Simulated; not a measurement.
# Y2Rh2Ge2H2, PBEsol with spin-orbit coupling: a self-consistent calculation at fixed positions

Program: an electronic-structure code (development build), plane waves with its own PAW datasets. The cell is a known structure type with other elements put in, at an estimated volume. It was generated, and needn't be a real material.

## Input

Lengths are in Å, energies in eV and positions fractional. Keys for the starting density, mixing and convergence are left out.

```yaml
crystal:
  lattice:
    - [4.044307, 0.0, 0.0]
    - [0.0, 4.044307, 0.0]
    - [0.0, 0.0, 7.843589]
  atoms:
    - { symbol: "Y", position: [0.25, 0.25, 0.1507] }
    - { symbol: "Y", position: [0.75, 0.75, 0.8493] }
    - { symbol: Rh, position: [0.75, 0.25, 0.5], spin: 1, spin_axis: [0.0, 0.0, 1.0] }
    - { symbol: Rh, position: [0.25, 0.75, 0.5], spin: 1, spin_axis: [0.0, 0.0, 1.0] }
    - { symbol: Ge, position: [0.25, 0.25, 0.6605] }
    - { symbol: Ge, position: [0.75, 0.75, 0.3395] }
    - { symbol: H, position: [0.75, 0.25, 0.0] }
    - { symbol: H, position: [0.25, 0.75, 0.0] }
kpoints:
  mp_grid: { grid: [5, 5, 3], shift: [0.0, 0.0, 0.0] }
magnetization:
  noncollinear: true
  spin_orbit: true
scf:
  occupations: { method: fermi_dirac }
hamiltonian:
  pseudopotentials: { kind: paw_fr }
  xc: pbesol
basis:
  ecutwfc: 420
```

## Result

- Free energy: -28817.6327 eV per cell, -3602.2041 eV per atom (its zero depends on the PAW datasets)
- Energy extrapolated to zero smearing: -28817.5850 eV per cell
- Valence electrons: 86
- k-points at the start of the run: 12
- Spin: spinor wavefunctions, with every site's spin moment under 0.01 μB

Electrons near each atom are the smooth valence density's integral over a sphere (radii in Å: Y 1.40, Rh 1.40, Ge 1.40, H 0.66). The spheres may overlap, only waves up to 11 Å⁻¹ are summed, and the values aren't ionic charges.

| Atom | Electrons |
|---|---|
| Y 1 | 8.81 |
| Y 2 | 8.81 |
| Rh 3 | 16.56 |
| Rh 4 | 16.56 |
| Ge 5 | 13.50 |
| Ge 6 | 13.50 |
| H 7 | 0.65 |
| H 8 | 0.65 |

Long-wave Fourier components of the smooth valence density, as its integral over the cell times exp(-iG·r), in electrons:

| h k l | d, Å | Re | Im |
|---|---|---|---|
| 0 0 1 | 7.844 | -32.5 | 0.00 |
| 0 0 2 | 3.922 | 13.4 | 0.00 |
| 0 1 1 | 3.595 | 7.83 | 0.00 |
| 0 1 -1 | 3.595 | -7.83 | 0.00 |
| 1 0 1 | 3.595 | 7.83 | 0.00 |
| 1 0 -1 | 3.595 | -7.83 | 0.00 |
| 1 1 0 | 2.860 | -6.73 | 0.00 |
| 1 -1 0 | 2.860 | 6.73 | 0.00 |
| 0 1 2 | 2.815 | -25.9 | 0.00 |
| 0 1 -2 | 2.815 | 25.9 | 0.00 |
| 1 0 2 | 2.815 | -25.9 | 0.00 |
| 1 0 -2 | 2.815 | 25.9 | 0.00 |
| 1 1 1 | 2.687 | -13.7 | 0.00 |
| 1 1 -1 | 2.687 | -13.7 | 0.00 |

This state isn't known to be the ground state.
